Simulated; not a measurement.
# S2SbCu2, CAM-B3LYP: a self-consistent calculation at fixed positions

Program: an electronic-structure code (development build), plane waves with its own PAW datasets. The cell is a known structure type with other elements put in, at an estimated volume. It was generated, and needn't be a real material.

## Input

Lengths are in Å, energies in eV and positions fractional. Keys for the starting density, mixing and convergence are left out.

```yaml
crystal:
  lattice:
    - [0.0, 3.684825, 0.0]
    - [3.684825, 0.0, 0.0]
    - [1.842412, 1.842412, -6.234848]
  atoms:
    - { symbol: S, position: [0.36, 0.36, 0.28], spin: 0.0 }
    - { symbol: S, position: [0.64, 0.64, 0.72], spin: 0.0 }
    - { symbol: Sb, position: [0.0, 0.0, 0.0], spin: 0.0 }
    - { symbol: Cu, position: [0.75, 0.25, 0.5], spin: 1.0 }
    - { symbol: Cu, position: [0.25, 0.75, 0.5], spin: 1.0 }
kpoints:
  mp_grid: { grid: [5, 5, 3], shift: [0, 0, 0] }
magnetization:
  spin_polarized: true
scf:
  occupations: { method: fermi_dirac }
hamiltonian:
  pseudopotentials: { kind: paw }
  xc: cam_b3lyp
basis:
  ecutwfc: 420
```

## Result

- Free energy: -21585.4387 eV per cell, -4317.0877 eV per atom (its zero depends on the PAW datasets)
- Energy extrapolated to zero smearing: -21585.4370 eV per cell
- Valence electrons: 65
- k-points at the start of the run: 24
- Spin: collinear
- Total spin moment of the cell: about 0.2 μB

Electrons near each atom are the smooth valence density's integral over a sphere (radii in Å: S 1.32, Sb 1.40, Cu 1.40). The spheres may overlap, only waves up to 11 Å⁻¹ are summed, and the values aren't ionic charges. The spin moments are the program's own, from other spheres that don't overlap.

| Atom | Electrons | Spin moment, μB |
|---|---|---|
| S 1 | 5.52 | 0.00 |
| S 2 | 5.52 | 0.00 |
| Sb 3 | 12.65 | 0.13 |
| Cu 4 | 19.07 | 0.00 |
| Cu 5 | 19.07 | 0.00 |

Long-wave Fourier components of the smooth valence density, as its integral over the cell times exp(-iG·r), in electrons:

| h k l | d, Å | Re | Im |
|---|---|---|---|
| 0 0 1 | 6.235 | -24.5 | 0.00 |
| 0 1 0 | 3.534 | 5.53 | 0.00 |
| 0 1 1 | 3.534 | 5.53 | 0.00 |
| 1 0 0 | 3.534 | 5.53 | 0.00 |
| 1 0 1 | 3.534 | 5.53 | 0.00 |
| 0 0 2 | 3.117 | 33.5 | 0.00 |
| 0 1 2 | 2.757 | 12.1 | 0.00 |
| 0 1 -1 | 2.757 | 12.1 | 0.00 |
| 1 0 2 | 2.757 | 12.1 | 0.00 |
| 1 0 -1 | 2.757 | 12.1 | 0.00 |
| 1 1 1 | 2.606 | -15.6 | 0.00 |
| 1 -1 0 | 2.606 | -15.6 | 0.00 |
| 1 1 0 | 2.404 | 32.7 | 0.00 |
| 1 1 2 | 2.404 | 32.7 | 0.00 |

This state isn't known to be the ground state.
